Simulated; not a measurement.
# F6Cs2Cu, r2SCAN: a self-consistent calculation at fixed positions

Program: an electronic-structure code (development build), plane waves with its own PAW datasets. The cell is a slab in vacuum. It was generated, and needn't be a real material.

## Input

Lengths are in Å, energies in eV and positions fractional. Keys for the starting density, mixing and convergence are left out.

```yaml
crystal:
  lattice:
    - [6.235045, 0.0, 0.0]
    - [-3.115758, -5.396034, 0.0]
    - [0.0, 0.0, 15.513904]
  atoms:
    - { symbol: F, position: [0.034259, 0.972365, 0.222741] }
    - { symbol: F, position: [0.314861, 0.713032, 0.099901] }
    - { symbol: F, position: [0.450351, 0.960523, 0.231371] }
    - { symbol: F, position: [0.054819, 0.586148, 0.229302] }
    - { symbol: F, position: [0.930568, 0.728704, 0.093009] }
    - { symbol: F, position: [0.28993, 0.074229, 0.091446] }
    - { symbol: Cs, position: [0.849258, 0.182256, 0.083653] }
    - { symbol: Cs, position: [0.506551, 0.502271, 0.251199] }
    - { symbol: Cu, position: [0.206595, 0.869826, 0.16197] }
kpoints:
  mp_grid: { grid: [4, 4, 1], shift: [0.0, 0.0, 0.0] }
magnetization:
  spin_polarized: true
scf:
  occupations: { method: gaussian, width: 0.0437 }
hamiltonian:
  pseudopotentials: { kind: paw }
  xc: r2scan
basis:
  ecutwfc: 500
```

## Result

- Free energy: -22861.9844 eV per cell, -2540.2205 eV per atom (its zero depends on the PAW datasets)
- Energy extrapolated to zero smearing: -22861.9844 eV per cell
- Valence electrons: 79
- k-points at the start of the run: 10
- Spin: collinear
- Total spin moment of the cell: about 1.0 μB

Electrons near each atom are the smooth valence density's integral over a sphere (radii in Å: F 0.96, Cs 1.40, Cu 1.40). The spheres may overlap, only waves up to 11 Å⁻¹ are summed, and the values aren't ionic charges. The spin moments are the program's own, from other spheres that don't overlap.

| Atom | Electrons | Spin moment, μB |
|---|---|---|
| F 1 | 6.73 | 0.09 |
| F 2 | 6.75 | 0.10 |
| F 3 | 6.78 | 0.13 |
| F 4 | 6.67 | -0.03 |
| F 5 | 6.70 | 0.16 |
| F 6 | 6.88 | -0.02 |
| Cs 7 | 6.68 | 0.00 |
| Cs 8 | 6.68 | 0.00 |
| Cu 9 | 22.19 | 0.52 |

Long-wave Fourier components of the smooth valence density, as its integral over the cell times exp(-iG·r), in electrons:

| h k l | d, Å | Re | Im |
|---|---|---|---|
| 0 0 1 | 15.514 | 37.4 | -61.2 |
| 0 0 2 | 7.757 | -23.9 | -47.0 |
| 1 0 0 | 5.400 | 10.2 | -26.3 |
| 1 -1 0 | 5.398 | -14.6 | -22.3 |
| 0 1 0 | 5.396 | 18.7 | 23.2 |
| 0 0 3 | 5.171 | -28.7 | -2.65 |
| 1 0 1 | 5.099 | -14.0 | -19.7 |
| 1 0 -1 | 5.099 | 30.0 | -6.07 |
| 1 -1 1 | 5.098 | -27.6 | 0.00 |
| 1 -1 -1 | 5.098 | 9.36 | -22.3 |
| 0 1 1 | 5.096 | 31.7 | -3.20 |
| 0 1 -1 | 5.096 | -7.44 | 24.8 |
| 1 0 2 | 4.432 | -20.4 | 0.54 |
| 1 0 -2 | 4.432 | 20.1 | 21.2 |

This state isn't known to be the ground state.
